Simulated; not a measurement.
# Ga6Ti2, a composed functional: a self-consistent calculation at fixed positions

Program: an electronic-structure code (development build), plane waves with its own PAW datasets. The cell is strained, with displaced atoms. It was generated, and needn't be a real material.

## Input

Lengths are in Å, energies in eV and positions fractional. Keys for the starting density, mixing and convergence are left out.

```yaml
crystal:
  lattice:
    - [-1.90552, 1.900546, 4.425154]
    - [3.906203, 0.034005, 0.026532]
    - [1.973529, 5.865201, -4.466606]
  atoms:
    - { symbol: Ga, position: [0.225327, 0.481093, 0.25167] }
    - { symbol: Ga, position: [0.745263, 0.470703, 0.746882] }
    - { symbol: Ga, position: [0.113961, 0.26909, 0.634341] }
    - { symbol: Ga, position: [0.623321, 0.219513, 0.119061] }
    - { symbol: Ga, position: [0.381058, 0.744733, 0.882293] }
    - { symbol: Ga, position: [0.863755, 0.778098, 0.365092] }
    - { symbol: Ti, position: [0.001977, 0.995389, 0.008891], spin: 1.0 }
    - { symbol: Ti, position: [0.490569, 0.032599, 0.490014], spin: 1.0 }
kpoints:
  mp_grid: { grid: [4, 5, 3], shift: [0.5, 0.0, 0.5] }
magnetization:
  spin_polarized: true
scf:
  occupations: { method: fermi_dirac, width: 0.0118 }
hamiltonian:
  pseudopotentials: { kind: paw }
  xc: { exchange: r2scan, correlation: pbe }
basis:
  ecutwfc: 500
```

## Result

- Free energy: -27748.6941 eV per cell, -3468.5868 eV per atom (its zero depends on the PAW datasets)
- Energy extrapolated to zero smearing: -27748.6934 eV per cell
- Valence electrons: 102
- k-points at the start of the run: 30
- Spin: collinear, with every site's spin moment under 0.01 μB

Electrons near each atom are the smooth valence density's integral over a sphere (radii in Å: Ga 1.40, Ti 1.40). The spheres may overlap, only waves up to 11 Å⁻¹ are summed, and the values aren't ionic charges.

| Atom | Electrons |
|---|---|
| Ga 1 | 12.14 |
| Ga 2 | 12.04 |
| Ga 3 | 12.00 |
| Ga 4 | 12.12 |
| Ga 5 | 12.04 |
| Ga 6 | 12.06 |
| Ti 7 | 10.74 |
| Ti 8 | 10.71 |

Long-wave Fourier components of the smooth valence density, as its integral over the cell times exp(-iG·r), in electrons:

| h k l | d, Å | Re | Im |
|---|---|---|---|
| 0 0 1 | 7.145 | 1.40 | -1.41 |
| 1 0 0 | 4.689 | 0.96 | 0.73 |
| 1 0 -1 | 4.448 | -3.06 | 0.99 |
| 0 1 0 | 3.594 | -1.11 | -4.38 |
| 0 0 2 | 3.572 | -4.18 | -0.10 |
| 1 -1 -1 | 3.558 | -4.65 | 3.42 |
| 1 0 1 | 3.544 | -3.43 | -1.36 |
| 0 1 1 | 3.452 | 3.14 | -2.29 |
| 1 -1 0 | 3.390 | -2.11 | 2.54 |
| 1 0 -2 | 3.248 | -4.26 | 2.01 |
| 0 1 -1 | 3.014 | -0.60 | 6.19 |
| 1 -1 -2 | 3.013 | -0.45 | -4.95 |
| 0 1 2 | 2.778 | -3.57 | 2.37 |
| 1 -1 1 | 2.729 | -3.78 | -0.93 |

This state isn't known to be the ground state.
